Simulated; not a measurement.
# FeGa, r2SCAN: a self-consistent calculation at fixed positions

Program: an electronic-structure code (development build), plane waves with its own PAW datasets. The system is an isolated atom, molecule or cluster in a periodic box.

## Input

Lengths are in Å, energies in eV and positions fractional. Keys for the starting density, mixing and convergence are left out.

```yaml
crystal:
  lattice:
    - [13.182815, 0.0, 0.0]
    - [0.0, 13.77897, 0.0]
    - [0.0, 0.0, 10.451486]
  atoms:
    - { symbol: Fe, position: [0.276507, 0.864285, 0.317379] }
    - { symbol: Ga, position: [0.154239, 0.660342, 0.293747] }
kpoints:
  mp_grid: { grid: [1, 1, 1], shift: [0.0, 0.0, 0.0] }
magnetization:
  spin_polarized: false
scf:
  occupations: { method: fermi_dirac }
  lower_state_search: "off"
hamiltonian:
  pseudopotentials: { kind: paw }
  xc: r2scan
basis:
  ecutwfc: 500
```

## Result

- Free energy: -8266.5254 eV per cell, -4133.2627 eV per atom (its zero depends on the PAW datasets)
- Energy extrapolated to zero smearing: -8266.4121 eV per cell
- Valence electrons: 29
- k-points at the start of the run: 1
- Spin: not polarised

Electrons near each atom are the smooth valence density's integral over a sphere (radii in Å: Fe 1.40, Ga 1.40). The spheres may overlap, only waves up to 11 Å⁻¹ are summed, and the values aren't ionic charges.

| Atom | Electrons |
|---|---|
| Fe 1 | 14.85 |
| Ga 2 | 11.45 |

Long-wave Fourier components of the smooth valence density, as its integral over the cell times exp(-iG·r), in electrons:

| h k l | d, Å | Re | Im |
|---|---|---|---|
| 0 1 0 | 13.779 | 3.70 | 22.5 |
| 1 0 0 | 13.183 | 4.49 | -25.9 |
| 0 0 1 | 10.451 | -9.75 | -26.1 |
| 1 1 0 | 9.525 | 14.7 | -0.74 |
| 1 -1 0 | 9.525 | -25.4 | -8.55 |
| 0 1 1 | 8.327 | 18.0 | -10.4 |
| 0 1 -1 | 8.327 | -22.7 | -4.60 |
| 1 0 1 | 8.190 | -24.1 | 4.56 |
| 1 0 -1 | 8.190 | 22.5 | 13.2 |
| 1 1 1 | 7.040 | -5.27 | -11.4 |
| 1 1 -1 | 7.040 | -5.11 | 15.0 |
| 1 -1 1 | 7.040 | 0.89 | 26.3 |
| 1 -1 -1 | 7.040 | 16.0 | -19.7 |
| 0 2 0 | 6.889 | -7.15 | 4.20 |

This state isn't known to be the ground state.
